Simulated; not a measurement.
# Na4Br4, PBE: a self-consistent calculation at fixed positions

Program: an electronic-structure code (development build), plane waves with its own PAW datasets. The cell is a known structure type with other elements put in, at an estimated volume. It was generated, and needn't be a real material.

## Input

Lengths are in Å, energies in eV and positions fractional. Keys for the starting density, mixing and convergence are left out.

```yaml
crystal:
  lattice:
    - [7.282391, 0.0, 0.0]
    - [0.0, 4.228902, 0.0]
    - [0.0, 0.0, 7.508115]
  atoms:
    - { symbol: Na, position: [0.08454, 0.74738, 0.98765] }
    - { symbol: Na, position: [0.58454, 0.25262, 0.98765] }
    - { symbol: Na, position: [0.91546, 0.25262, 0.48765] }
    - { symbol: Na, position: [0.41546, 0.74738, 0.48765] }
    - { symbol: Br, position: [0.24904, 0.24785, 0.73788] }
    - { symbol: Br, position: [0.74904, 0.75215, 0.73788] }
    - { symbol: Br, position: [0.75096, 0.75215, 0.23788] }
    - { symbol: Br, position: [0.25096, 0.24785, 0.23788] }
kpoints:
  mp_grid: { grid: [3, 4, 3], shift: [0.0, 0.0, 0.5] }
magnetization:
  spin_polarized: false
scf:
  occupations: { method: fermi_dirac }
  lower_state_search: "off"
hamiltonian:
  pseudopotentials: { kind: paw }
  xc: pbe
basis:
  ecutwfc: 420
```

## Result

- Free energy: -17090.5768 eV per cell, -2136.3221 eV per atom (its zero depends on the PAW datasets)
- Energy extrapolated to zero smearing: -17090.5768 eV per cell
- Valence electrons: 64
- k-points at the start of the run: 12
- Spin: not polarised

Electrons near each atom are the smooth valence density's integral over a sphere (radii in Å: Na 1.40, Br 1.40). The spheres may overlap, only waves up to 11 Å⁻¹ are summed, and the values aren't ionic charges.

| Atom | Electrons |
|---|---|
| Na 1 | 8.17 |
| Na 2 | 8.17 |
| Na 3 | 8.17 |
| Na 4 | 8.17 |
| Br 5 | 6.10 |
| Br 6 | 6.10 |
| Br 7 | 6.10 |
| Br 8 | 6.10 |

Long-wave Fourier components of the smooth valence density, as the integral over the cell of the density times exp(-iG·r), in electrons:

| h k l | d, Å | Re | Im |
|---|---|---|---|
| 0 1 0 | 4.229 | -0.24 | 0.00 |
| 0 0 2 | 3.754 | 12.1 | 1.94 |
| 1 1 0 | 3.657 | -1.40 | 0.00 |
| 1 -1 0 | 3.657 | 1.40 | 0.00 |
| 2 0 0 | 3.641 | -1.89 | 0.00 |
| 1 1 1 | 3.288 | -1.76 | 23.7 |
| 1 1 -1 | 3.288 | 1.76 | 23.7 |
| 1 -1 1 | 3.288 | 1.76 | -23.7 |
| 1 -1 -1 | 3.288 | -1.76 | -23.7 |
| 2 0 1 | 3.276 | 2.03 | -24.0 |
| 2 0 -1 | 3.276 | -2.03 | -24.0 |
| 0 1 2 | 2.808 | -0.55 | -0.09 |
| 0 1 -2 | 2.808 | -0.55 | 0.09 |
| 2 1 0 | 2.759 | -0.33 | 0.00 |

This state isn't known to be the ground state.
